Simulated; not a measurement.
# ReLuSr2O6, r2SCAN +U: a self-consistent calculation at fixed positions

Program: an electronic-structure code (development build), plane waves with its own PAW datasets. The cell is a known structure type with other elements put in, at an estimated volume. It was generated, and needn't be a real material.

## Input

Lengths are in Å, energies in eV and positions fractional. Keys for the starting density, mixing and convergence are left out.

```yaml
crystal:
  lattice:
    - [0.0, 4.20039932, 4.20039932]
    - [4.20039932, 0.0, 4.20039932]
    - [4.20039932, 4.20039932, 0.0]
  atoms:
    - { symbol: Re, position: [0.0, 0.0, 0.0], spin: 2.0 }
    - { symbol: Lu, position: [0.5, 0.5, 0.5] }
    - { symbol: Sr, position: [0.25, 0.25, 0.25] }
    - { symbol: Sr, position: [0.75, 0.75, 0.75] }
    - { symbol: O, position: [0.761879864, 0.238120136, 0.238120136] }
    - { symbol: O, position: [0.238120136, 0.761879864, 0.761879864] }
    - { symbol: O, position: [0.238120136, 0.761879864, 0.238120136] }
    - { symbol: O, position: [0.761879864, 0.238120136, 0.761879864] }
    - { symbol: O, position: [0.238120136, 0.238120136, 0.761879864] }
    - { symbol: O, position: [0.761879864, 0.761879864, 0.238120136] }
kpoints:
  mp_grid: { grid: [4, 4, 4], shift: [0.0, 0.0, 0.0] }
magnetization:
  spin_polarized: true
scf:
  occupations: { method: fermi_dirac }
hamiltonian:
  pseudopotentials: { kind: paw }
  xc: r2scan
  hubbard:
    projectors: all-electron-ortho-atomic
    sites: [{ species: Re, l: d, u_eff: 3.85 }]
basis:
  ecutwfc: 500
```

## Result

- Free energy: -36155.4879 eV per cell, -3615.5488 eV per atom (its zero depends on the PAW datasets)
- Energy extrapolated to zero smearing: -36155.4840 eV per cell
- Valence electrons: 96
- k-points at the start of the run: 36 (the crystal's symmetry wasn't imposed)
- Spin: collinear
- Total spin moment of the cell: about 2.0 μB

Electrons near each atom are the smooth valence density's integral over a sphere (radii in Å: Re 1.40, Lu 1.40, Sr 1.40, O 0.95). The spheres may overlap, only waves up to 11 Å⁻¹ are summed, and the values aren't ionic charges. The spin moments are the program's own, from other spheres that don't overlap.

| Atom | Electrons | Spin moment, μB |
|---|---|---|
| Re 1 | 13.99 | 1.05 |
| Lu 2 | 23.18 | 0.01 |
| Sr 3 | 7.92 | 0.01 |
| Sr 4 | 7.92 | 0.01 |
| O 5 | 5.73 | 0.03 |
| O 6 | 5.73 | 0.03 |
| O 7 | 5.73 | 0.03 |
| O 8 | 5.73 | 0.03 |
| O 9 | 5.73 | 0.03 |
| O 10 | 5.73 | 0.03 |

Eigenvalues of the Hubbard occupation matrices (spin up; spin down):

- Re 1 5d: 0.41 0.41 0.41 0.98 0.98; 0.23 0.23 0.28 0.38 0.38

Long-wave Fourier components of the smooth valence density, as its integral over the cell times exp(-iG·r), in electrons:

| h k l | d, Å | Re | Im |
|---|---|---|---|
| 0 0 1 | 4.850 | -7.27 | 0.00 |
| 0 1 0 | 4.850 | -7.25 | 0.00 |
| 1 0 0 | 4.850 | -7.27 | 0.00 |
| 1 1 1 | 4.850 | -7.27 | 0.00 |
| 0 1 1 | 4.200 | 28.7 | 0.00 |
| 1 0 1 | 4.200 | 28.7 | 0.00 |
| 1 1 0 | 4.200 | 28.7 | 0.00 |
| 0 1 -1 | 2.970 | 25.3 | 0.00 |
| 1 0 -1 | 2.970 | 25.2 | 0.00 |
| 1 1 2 | 2.970 | 25.2 | 0.00 |
| 1 2 1 | 2.970 | 25.3 | 0.00 |
| 1 -1 0 | 2.970 | 25.3 | 0.00 |
| 2 1 1 | 2.970 | 25.2 | 0.00 |
| 0 1 2 | 2.533 | -9.52 | 0.00 |

This state isn't known to be the ground state.
